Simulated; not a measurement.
# Te6Mo6Ag, BLYP: a self-consistent calculation at fixed positions

Program: an electronic-structure code (development build), plane waves with its own PAW datasets. The cell is strained, with displaced atoms. It was generated, and needn't be a real material.

## Input

Lengths are in Å, energies in eV and positions fractional. Keys for the starting density, mixing and convergence are left out.

```yaml
crystal:
  lattice:
    - [0.011525, 4.436281, 0.053019]
    - [8.98817, -2.19621, 0.043934]
    - [4.461674, -0.081514, -8.035217]
  atoms:
    - { symbol: Te, position: [0.914727, 0.749433, 0.639634] }
    - { symbol: Te, position: [0.09101, 0.209393, 0.380073] }
    - { symbol: Mo, position: [0.695973, 0.434729, 0.673383] }
    - { symbol: Mo, position: [0.25699, 0.557976, 0.330932] }
    - { symbol: Ag, position: [0.020477, 0.014349, 0.999098] }
    - { symbol: Mo, position: [0.879357, 0.702385, 0.375911] }
    - { symbol: Mo, position: [0.181367, 0.304582, 0.645659] }
    - { symbol: Te, position: [0.812501, 0.617181, 0.097835] }
    - { symbol: Te, position: [0.187131, 0.366761, 0.901171] }
    - { symbol: Te, position: [0.550033, 0.064303, 0.764168] }
    - { symbol: Te, position: [0.473266, 0.946915, 0.231566] }
    - { symbol: Mo, position: [0.692935, 0.366247, 0.418421] }
    - { symbol: Mo, position: [0.29913, 0.634391, 0.557684] }
kpoints:
  mp_grid: { grid: [4, 3, 3], shift: [0.0, 0.0, 0.0] }
magnetization:
  spin_polarized: false
scf:
  occupations: { method: fermi_dirac }
  lower_state_search: "off"
hamiltonian:
  pseudopotentials: { kind: paw }
  xc: blyp
basis:
  ecutwfc: 420
```

## Result

- Free energy: -79402.9459 eV per cell, -6107.9189 eV per atom (its zero depends on the PAW datasets)
- Energy extrapolated to zero smearing: -79402.8656 eV per cell
- Valence electrons: 199
- k-points at the start of the run: 19
- Spin: not polarised

Electrons near each atom are the smooth valence density's integral over a sphere (radii in Å: Te 1.40, Mo 1.40, Ag 1.40). The spheres may overlap, only waves up to 11 Å⁻¹ are summed, and the values aren't ionic charges.

| Atom | Electrons |
|---|---|
| Te 1 | 14.40 |
| Te 2 | 14.22 |
| Mo 3 | 13.06 |
| Mo 4 | 12.96 |
| Ag 5 | 18.05 |
| Mo 6 | 13.01 |
| Mo 7 | 13.03 |
| Te 8 | 14.19 |
| Te 9 | 14.25 |
| Te 10 | 14.16 |
| Te 11 | 14.16 |
| Mo 12 | 12.86 |
| Mo 13 | 13.16 |

Long-wave Fourier components of the smooth valence density, as its integral over the cell times exp(-iG·r), in electrons:

| h k l | d, Å | Re | Im |
|---|---|---|---|
| 0 0 1 | 8.068 | -27.4 | 1.04 |
| 0 1 0 | 7.896 | -20.6 | -3.45 |
| 0 1 1 | 7.816 | 52.7 | -4.99 |
| 0 1 -1 | 4.641 | 11.6 | -1.27 |
| 0 1 2 | 4.592 | 18.0 | 3.21 |
| 0 2 1 | 4.497 | 23.5 | -2.97 |
| 1 0 0 | 4.288 | 22.8 | -3.64 |
| 1 -1 0 | 4.253 | 13.5 | -5.17 |
| 0 0 2 | 4.034 | -1.91 | 2.24 |
| 1 -1 -1 | 4.021 | 11.5 | -2.79 |
| 1 0 1 | 3.967 | 7.11 | -1.29 |
| 0 2 0 | 3.948 | 6.35 | -8.20 |
| 0 2 2 | 3.908 | -12.1 | -7.98 |
| 1 0 -1 | 3.628 | 5.07 | 2.84 |

This state isn't known to be the ground state.
